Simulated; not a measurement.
# CoTaBa2O6, PBE: a self-consistent calculation at fixed positions

Program: an electronic-structure code (development build), plane waves with its own PAW datasets. The cell is a known structure type with other elements put in, at an estimated volume. It was generated, and needn't be a real material.

## Input

Lengths are in Å, energies in eV and positions fractional. Keys for the starting density, mixing and convergence are left out.

```yaml
crystal:
  lattice:
    - [0.0, 3.97736367, 3.97736367]
    - [3.97736367, 0.0, 3.97736367]
    - [3.97736367, 3.97736367, 0.0]
  atoms:
    - { symbol: Co, position: [0.0, 0.0, 0.0], spin: 4.0 }
    - { symbol: Ta, position: [0.5, 0.5, 0.5] }
    - { symbol: Ba, position: [0.25, 0.25, 0.25] }
    - { symbol: Ba, position: [0.75, 0.75, 0.75] }
    - { symbol: O, position: [0.750165708, 0.249834292, 0.249834292] }
    - { symbol: O, position: [0.249834292, 0.750165708, 0.750165708] }
    - { symbol: O, position: [0.249834292, 0.750165708, 0.249834292] }
    - { symbol: O, position: [0.750165708, 0.249834292, 0.750165708] }
    - { symbol: O, position: [0.249834292, 0.249834292, 0.750165708] }
    - { symbol: O, position: [0.750165708, 0.750165708, 0.249834292] }
kpoints:
  mp_grid: { grid: [4, 4, 4], shift: [0.0, 0.0, 0.0] }
magnetization:
  spin_polarized: true
scf:
  occupations: { method: fermi_dirac }
hamiltonian:
  pseudopotentials: { kind: paw }
  xc: pbe
basis:
  ecutwfc: 420
```

## Result

- Free energy: -30371.7612 eV per cell, -3037.1761 eV per atom (its zero depends on the PAW datasets)
- Energy extrapolated to zero smearing: -30371.7481 eV per cell
- Valence electrons: 86
- k-points at the start of the run: 8
- Spin: collinear, with every site's spin moment under 0.01 μB

Electrons near each atom are the smooth valence density's integral over a sphere (radii in Å: Co 1.39, Ta 1.40, Ba 1.40, O 0.95). The spheres may overlap, only waves up to 11 Å⁻¹ are summed, and the values aren't ionic charges.

| Atom | Electrons |
|---|---|
| Co 1 | 17.13 |
| Ta 2 | 11.95 |
| Ba 3 | 7.46 |
| Ba 4 | 7.46 |
| O 5 | 5.72 |
| O 6 | 5.72 |
| O 7 | 5.72 |
| O 8 | 5.72 |
| O 9 | 5.72 |
| O 10 | 5.72 |

Long-wave Fourier components of the smooth valence density, as its integral over the cell times exp(-iG·r), in electrons:

| h k l | d, Å | Re | Im |
|---|---|---|---|
| 0 0 1 | 4.593 | 5.38 | 0.00 |
| 0 1 0 | 4.593 | 5.38 | 0.00 |
| 1 0 0 | 4.593 | 5.38 | 0.00 |
| 1 1 1 | 4.593 | 5.38 | 0.00 |
| 0 1 1 | 3.977 | 22.1 | 0.00 |
| 1 0 1 | 3.977 | 22.1 | 0.00 |
| 1 1 0 | 3.977 | 22.1 | 0.00 |
| 0 1 -1 | 2.812 | 15.4 | 0.00 |
| 1 0 -1 | 2.812 | 15.4 | 0.00 |
| 1 1 2 | 2.812 | 15.4 | 0.00 |
| 1 2 1 | 2.812 | 15.4 | 0.00 |
| 1 -1 0 | 2.812 | 15.4 | 0.00 |
| 2 1 1 | 2.812 | 15.4 | 0.00 |
| 0 1 2 | 2.398 | 6.15 | 0.00 |

This state isn't known to be the ground state.
